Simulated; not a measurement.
# C8Be16, a composed functional: a self-consistent calculation at fixed positions

Program: an electronic-structure code (development build), plane waves with its own PAW datasets. The cell is a crystal's, with a point defect. It was generated, and needn't be a real material.

## Input

Lengths are in Å, energies in eV and positions fractional. Keys for the starting density, mixing and convergence are left out.

```yaml
crystal:
  lattice:
    - [-4.237156, 0.068233, 0.055438]
    - [-2.269968, 4.252446, 6.238776]
    - [2.078064, 4.43255, -2.263629]
  atoms:
    - { symbol: C, position: [0.677774, 0.217308, 0.055862] }
    - { symbol: Be, position: [0.157903, 0.733941, 0.534029] }
    - { symbol: Be, position: [0.481318, 0.924722, 0.289404] }
    - { symbol: Be, position: [0.294137, 0.270682, 0.384145] }
    - { symbol: Be, position: [0.975434, 0.42754, 0.834966] }
    - { symbol: Be, position: [0.609649, 0.553551, 0.149299] }
    - { symbol: Be, position: [0.816998, 0.80379, 0.908974] }
    - { symbol: Be, position: [0.09856, 0.033288, 0.712472] }
    - { symbol: Be, position: [0.043221, 0.560864, 0.17404] }
    - { symbol: Be, position: [0.940898, 0.930352, 0.334307] }
    - { symbol: Be, position: [0.627361, 0.06175, 0.709259] }
    - { symbol: Be, position: [0.233723, 0.152527, 0.041932] }
    - { symbol: Be, position: [0.811737, 0.294313, 0.437758] }
    - { symbol: Be, position: [0.426484, 0.435891, 0.847704] }
    - { symbol: Be, position: [0.667341, 0.712143, 0.539276] }
    - { symbol: Be, position: [0.329589, 0.786422, 0.921006] }
    - { symbol: C, position: [0.032685, 0.975133, 0.040298] }
    - { symbol: C, position: [0.490006, 0.518656, 0.457211] }
    - { symbol: C, position: [0.733503, 0.73246, 0.257865] }
    - { symbol: C, position: [0.571618, 0.119402, 0.343383] }
    - { symbol: C, position: [0.280436, 0.266057, 0.764216] }
    - { symbol: C, position: [0.854001, 0.378603, 0.101654] }
    - { symbol: Be, position: [0.104738, 0.647983, 0.85056] }
    - { symbol: C, position: [0.407971, 0.876559, 0.652032] }
kpoints:
  mp_grid: { grid: [5, 3, 4], shift: [0.0, 0.5, 0.5] }
magnetization:
  spin_polarized: false
scf:
  occupations: { method: fermi_dirac }
  lower_state_search: "off"
hamiltonian:
  pseudopotentials: { kind: paw }
  xc: { exchange: r2scan, correlation: pbesol }
basis:
  ecutwfc: 500
```

## Result

- Free energy: -3505.1538 eV per cell, -146.0481 eV per atom (its zero depends on the PAW datasets)
- Energy extrapolated to zero smearing: -3505.0956 eV per cell
- Valence electrons: 64
- k-points at the start of the run: 30
- Spin: not polarised

Electrons near each atom are the smooth valence density's integral over a sphere (radii in Å: C 1.06, Be 1.31). The spheres may overlap, only waves up to 11 Å⁻¹ are summed, and the values aren't ionic charges.

| Atom | Electrons |
|---|---|
| C 1 | 3.91 |
| Be 2 | 3.36 |
| Be 3 | 3.94 |
| Be 4 | 3.49 |
| Be 5 | 3.29 |
| Be 6 | 4.06 |
| Be 7 | 3.51 |
| Be 8 | 3.13 |
| Be 9 | 3.29 |
| Be 10 | 3.24 |
| Be 11 | 2.95 |
| Be 12 | 3.47 |
| Be 13 | 2.68 |
| Be 14 | 3.69 |
| Be 15 | 3.74 |
| Be 16 | 3.53 |
| C 17 | 4.10 |
| C 18 | 3.88 |
| C 19 | 4.39 |
| C 20 | 4.41 |
| C 21 | 4.22 |
| C 22 | 4.46 |
| Be 23 | 3.75 |
| C 24 | 4.42 |

Long-wave Fourier components of the smooth valence density, as its integral over the cell times exp(-iG·r), in electrons:

| h k l | d, Å | Re | Im |
|---|---|---|---|
| 0 1 0 | 7.438 | 1.98 | -1.20 |
| 0 0 1 | 4.951 | 2.91 | -3.34 |
| 0 1 1 | 4.397 | -0.28 | -2.88 |
| 0 1 -1 | 3.892 | 0.55 | -4.62 |
| 1 1 0 | 3.865 | -0.19 | -0.80 |
| 1 0 -1 | 3.767 | -1.79 | 1.56 |
| 1 1 -1 | 3.737 | 1.79 | 0.55 |
| 0 2 0 | 3.719 | -2.50 | 1.64 |
| 1 0 0 | 3.703 | -4.15 | 2.33 |
| 1 2 0 | 3.209 | 2.93 | 1.23 |
| 0 2 1 | 3.182 | -4.43 | 0.82 |
| 1 -1 -1 | 3.079 | 0.26 | -2.14 |
| 1 2 -1 | 3.030 | 2.35 | -1.24 |
| 1 -1 0 | 2.948 | 0.06 | -2.35 |

This state isn't known to be the ground state.
